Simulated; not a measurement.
# P2Zn2K2, r2SCAN: a self-consistent calculation at fixed positions

Program: an electronic-structure code (development build), plane waves with its own PAW datasets. The cell is disordered. It was generated, and needn't be a real material.

## Input

Lengths are in Å, energies in eV and positions fractional. Keys for the starting density, mixing and convergence are left out.

```yaml
crystal:
  lattice:
    - [5.46103, 1.018031, 0.357315]
    - [0.224072, 5.303453, -0.119885]
    - [0.603695, -0.42082, 5.631026]
  atoms:
    - { symbol: P, position: [0.926499, 0.641132, 0.748132] }
    - { symbol: P, position: [0.53072, 0.954126, 0.34116] }
    - { symbol: Zn, position: [0.372128, 0.584432, 0.522438] }
    - { symbol: Zn, position: [0.097676, 0.066798, 0.60573] }
    - { symbol: K, position: [0.538638, 0.163269, 0.858925] }
    - { symbol: K, position: [0.92434, 0.435461, 0.230748] }
kpoints:
  mp_grid: { grid: [4, 4, 3], shift: [0.5, 0.5, 0.5] }
magnetization:
  spin_polarized: false
scf:
  occupations: { method: gaussian, width: 0.1449 }
  lower_state_search: "off"
hamiltonian:
  pseudopotentials: { kind: paw }
  xc: r2scan
basis:
  ecutwfc: 500
```

## Result

- Free energy: -11253.7722 eV per cell, -1875.6287 eV per atom (its zero depends on the PAW datasets)
- Energy extrapolated to zero smearing: -11253.7502 eV per cell
- Valence electrons: 52
- k-points at the start of the run: 24
- Spin: not polarised

Electrons near each atom are the smooth valence density's integral over a sphere (radii in Å: P 1.39, Zn 1.40, K 1.40). The spheres may overlap, only waves up to 11 Å⁻¹ are summed, and the values aren't ionic charges.

| Atom | Electrons |
|---|---|
| P 1 | 4.22 |
| P 2 | 4.27 |
| Zn 3 | 11.05 |
| Zn 4 | 11.02 |
| K 5 | 7.91 |
| K 6 | 7.91 |

Long-wave Fourier components of the smooth valence density, as the integral over the cell of the density times exp(-iG·r), in electrons:

| h k l | d, Å | Re | Im |
|---|---|---|---|
| 0 0 1 | 5.562 | -15.5 | 7.04 |
| 1 0 0 | 5.338 | 0.40 | -6.20 |
| 0 1 0 | 5.132 | -1.07 | -3.79 |
| 1 0 1 | 4.253 | 4.12 | 11.3 |
| 1 1 0 | 4.245 | 2.38 | -3.60 |
| 0 1 -1 | 4.045 | -0.73 | -14.0 |
| 0 1 1 | 3.547 | 3.17 | 2.68 |
| 1 0 -1 | 3.546 | -6.22 | 13.0 |
| 1 1 1 | 3.433 | -17.6 | 12.8 |
| 1 -1 0 | 3.321 | -1.11 | 1.50 |
| 1 1 -1 | 3.319 | -7.11 | 0.52 |
| 1 -1 1 | 3.137 | -5.78 | -1.02 |
| 0 0 2 | 2.781 | 2.31 | -5.42 |
| 1 0 2 | 2.671 | -14.1 | -20.5 |

This state isn't known to be the ground state.
